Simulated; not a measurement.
# F5CrHg, PBE: a self-consistent calculation at fixed positions

Program: an electronic-structure code (development build), plane waves with its own PAW datasets. The cell is a crystal's, with a point defect. It was generated, and needn't be a real material.

## Input

Lengths are in Å, energies in eV and positions fractional. Keys for the starting density, mixing and convergence are left out.

```yaml
crystal:
  lattice:
    - [5.333272, -0.025679, -0.053532]
    - [-2.688875, 4.549305, -0.001668]
    - [-0.034813, -3.054752, 4.878168]
  atoms:
    - { symbol: F, position: [0.205924, 0.868359, 0.801288] }
    - { symbol: F, position: [0.911118, 0.149558, 0.768822] }
    - { symbol: F, position: [0.618706, 0.577189, 0.758516] }
    - { symbol: F, position: [0.720795, 0.176823, 0.206341] }
    - { symbol: F, position: [0.411998, 0.526263, 0.262017] }
    - { symbol: Cr, position: [0.95179, 0.005723, 0.995091] }
    - { symbol: Hg, position: [0.505063, 0.9932, 0.459855] }
kpoints:
  mp_grid: { grid: [4, 5, 4], shift: [0.0, 0.0, 0.0] }
magnetization:
  spin_polarized: false
scf:
  occupations: { method: fermi_dirac }
  lower_state_search: "off"
hamiltonian:
  pseudopotentials: { kind: paw }
  xc: pbe
basis:
  ecutwfc: 420
```

## Result

- Free energy: -21229.7869 eV per cell, -3032.8267 eV per atom (its zero depends on the PAW datasets)
- Energy extrapolated to zero smearing: -21229.5973 eV per cell
- Valence electrons: 69
- k-points at the start of the run: 42
- Spin: not polarised

Electrons near each atom are the smooth valence density's integral over a sphere (radii in Å: F 0.96, Cr 1.40, Hg 1.40). The spheres may overlap, only waves up to 11 Å⁻¹ are summed, and the values aren't ionic charges.

| Atom | Electrons |
|---|---|
| F 1 | 6.62 |
| F 2 | 6.68 |
| F 3 | 6.69 |
| F 4 | 6.67 |
| F 5 | 6.70 |
| Cr 6 | 13.90 |
| Hg 7 | 18.54 |

Long-wave Fourier components of the smooth valence density, as its integral over the cell times exp(-iG·r), in electrons:

| h k l | d, Å | Re | Im |
|---|---|---|---|
| 0 0 1 | 4.858 | 0.12 | 2.74 |
| 1 -1 0 | 4.416 | -3.34 | 9.99 |
| 0 1 -1 | 4.347 | 5.23 | -3.89 |
| 1 0 0 | 4.337 | -9.16 | 8.12 |
| 1 0 -1 | 3.918 | 24.4 | -9.32 |
| 1 -1 1 | 3.881 | 27.8 | 9.97 |
| 0 1 0 | 3.829 | 24.0 | -1.79 |
| 1 -1 -1 | 2.876 | 12.4 | -5.77 |
| 0 1 -2 | 2.858 | 25.8 | -4.81 |
| 1 0 1 | 2.818 | 21.4 | 13.5 |
| 2 -1 0 | 2.666 | 5.98 | 4.22 |
| 1 -2 1 | 2.642 | 7.29 | -2.73 |
| 1 1 -1 | 2.619 | 8.29 | -3.24 |
| 1 0 -2 | 2.486 | -2.56 | 2.42 |

This state isn't known to be the ground state.
